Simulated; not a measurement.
# GePb2Cl6, r2SCAN: a self-consistent calculation at fixed positions

Program: an electronic-structure code (development build), plane waves with its own PAW datasets. The cell is a known structure type with other elements put in, at an estimated volume. It was generated, and needn't be a real material.

## Input

Lengths are in Å, energies in eV and positions fractional. Keys for the starting density, mixing and convergence are left out.

```yaml
crystal:
  lattice:
    - [0.0, 5.030941, 5.030941]
    - [5.030941, 0.0, 5.030941]
    - [5.030941, 5.030941, 0.0]
  atoms:
    - { symbol: Ge, position: [0.0, 0.0, 0.0] }
    - { symbol: Pb, position: [0.25, 0.25, 0.25] }
    - { symbol: Pb, position: [0.75, 0.75, 0.75] }
    - { symbol: Cl, position: [0.8, 0.2, 0.2] }
    - { symbol: Cl, position: [0.2, 0.8, 0.2] }
    - { symbol: Cl, position: [0.2, 0.8, 0.8] }
    - { symbol: Cl, position: [0.8, 0.2, 0.8] }
    - { symbol: Cl, position: [0.2, 0.2, 0.8] }
    - { symbol: Cl, position: [0.8, 0.8, 0.2] }
kpoints:
  mp_grid: { grid: [3, 3, 3], shift: [0.0, 0.0, 0.0] }
magnetization:
  spin_polarized: false
scf:
  occupations: { method: fermi_dirac }
  lower_state_search: "off"
hamiltonian:
  pseudopotentials: { kind: paw }
  xc: r2scan
basis:
  ecutwfc: 500
```

## Result

- Free energy: -34646.1348 eV per cell, -3849.5705 eV per atom (its zero depends on the PAW datasets)
- Energy extrapolated to zero smearing: -34646.0184 eV per cell
- Valence electrons: 84
- k-points at the start of the run: 4
- Spin: not polarised

Electrons near each atom are the smooth valence density's integral over a sphere (radii in Å: Ge 1.40, Pb 1.40, Cl 1.28). The spheres may overlap, only waves up to 11 Å⁻¹ are summed, and the values aren't ionic charges.

| Atom | Electrons |
|---|---|
| Ge 1 | 15.48 |
| Pb 2 | 11.72 |
| Pb 3 | 11.72 |
| Cl 4 | 6.48 |
| Cl 5 | 6.48 |
| Cl 6 | 6.48 |
| Cl 7 | 6.48 |
| Cl 8 | 6.48 |
| Cl 9 | 6.48 |

Long-wave Fourier components of the smooth valence density, as its integral over the cell times exp(-iG·r), in electrons:

| h k l | d, Å | Re | Im |
|---|---|---|---|
| 0 0 1 | 5.809 | 23.1 | 0.00 |
| 0 1 0 | 5.809 | 23.1 | 0.00 |
| 1 0 0 | 5.809 | 23.1 | 0.00 |
| 1 1 1 | 5.809 | 23.1 | 0.00 |
| 0 1 1 | 5.031 | 3.55 | 0.00 |
| 1 0 1 | 5.031 | 3.55 | 0.00 |
| 1 1 0 | 5.031 | 3.55 | 0.00 |
| 0 1 -1 | 3.557 | 22.2 | 0.00 |
| 1 0 -1 | 3.557 | 22.2 | 0.00 |
| 1 1 2 | 3.557 | 22.2 | 0.00 |
| 1 2 1 | 3.557 | 22.2 | 0.00 |
| 1 -1 0 | 3.557 | 22.2 | 0.00 |
| 2 1 1 | 3.557 | 22.2 | 0.00 |
| 0 1 2 | 3.034 | 8.19 | 0.00 |

This state isn't known to be the ground state.
